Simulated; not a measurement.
# SnTe4, a composed functional: a self-consistent calculation at fixed positions

Program: an electronic-structure code (development build), plane waves with its own PAW datasets. The cell is a known structure type with other elements put in, at an estimated volume. It was generated, and needn't be a real material.

## Input

Lengths are in Å, energies in eV and positions fractional. Keys for the starting density, mixing and convergence are left out.

```yaml
crystal:
  lattice:
    - [0.0, 5.376407, 0.0]
    - [5.376407, 0.0, 0.0]
    - [2.688203, 2.688203, -5.263569]
  atoms:
    - { symbol: Sn, position: [0.0, 0.0, 0.0] }
    - { symbol: Te, position: [0.237, 0.237, 0.526] }
    - { symbol: Te, position: [0.763, 0.763, 0.474] }
    - { symbol: Te, position: [0.5, 0.0, 0.0] }
    - { symbol: Te, position: [0.0, 0.5, 0.0] }
kpoints:
  mp_grid: { grid: [2, 2, 2], shift: [0, 0, 0] }
magnetization:
  spin_polarized: false
scf:
  occupations: { method: methfessel_paxton, width: 0.0727 }
hamiltonian:
  pseudopotentials: { kind: paw }
  xc: { preset: r2scan0, exx: 0.158 }
basis:
  ecutwfc: 500
```

## Result

The hybrid ran on the mesh above. Its free energy and density were then corrected to a 4×4×4 mesh, by adding the change that an r2SCAN run showed between the two meshes.

- Free energy: -34013.1420 eV per cell, -6802.6284 eV per atom (its zero depends on the PAW datasets)
- Valence electrons: 78
- k-points at the start of the run: 4
- Spin: not polarised

Electrons near each atom are the smooth valence density's integral over a sphere (radii in Å: Sn 1.40, Te 1.40). The spheres may overlap, only waves up to 11 Å⁻¹ are summed, and the values aren't ionic charges.

| Atom | Electrons |
|---|---|
| Sn 1 | 12.73 |
| Te 2 | 14.05 |
| Te 3 | 14.05 |
| Te 4 | 14.14 |
| Te 5 | 14.14 |

Long-wave Fourier components of the smooth valence density, as its integral over the cell times exp(-iG·r), in electrons:

| h k l | d, Å | Re | Im |
|---|---|---|---|
| 0 0 1 | 5.264 | 11.6 | 0.00 |
| 0 1 0 | 4.788 | 12.9 | 0.00 |
| 0 1 1 | 4.788 | 12.9 | 0.00 |
| 1 0 0 | 4.788 | 12.9 | 0.00 |
| 1 0 1 | 4.788 | 12.9 | 0.00 |
| 1 1 1 | 3.802 | 9.53 | 0.00 |
| 1 -1 0 | 3.802 | 9.53 | 0.00 |
| 1 1 0 | 3.082 | -29.7 | 0.00 |
| 1 1 2 | 3.082 | -29.7 | 0.00 |
| 1 -1 1 | 3.082 | -29.7 | 0.00 |
| 1 -1 -1 | 3.082 | -29.7 | 0.00 |
| 1 0 2 | 2.938 | 3.39 | 0.00 |
| 0 1 2 | 2.938 | 3.39 | 0.00 |
| 0 1 -1 | 2.938 | 3.39 | 0.00 |

This state isn't known to be the ground state.
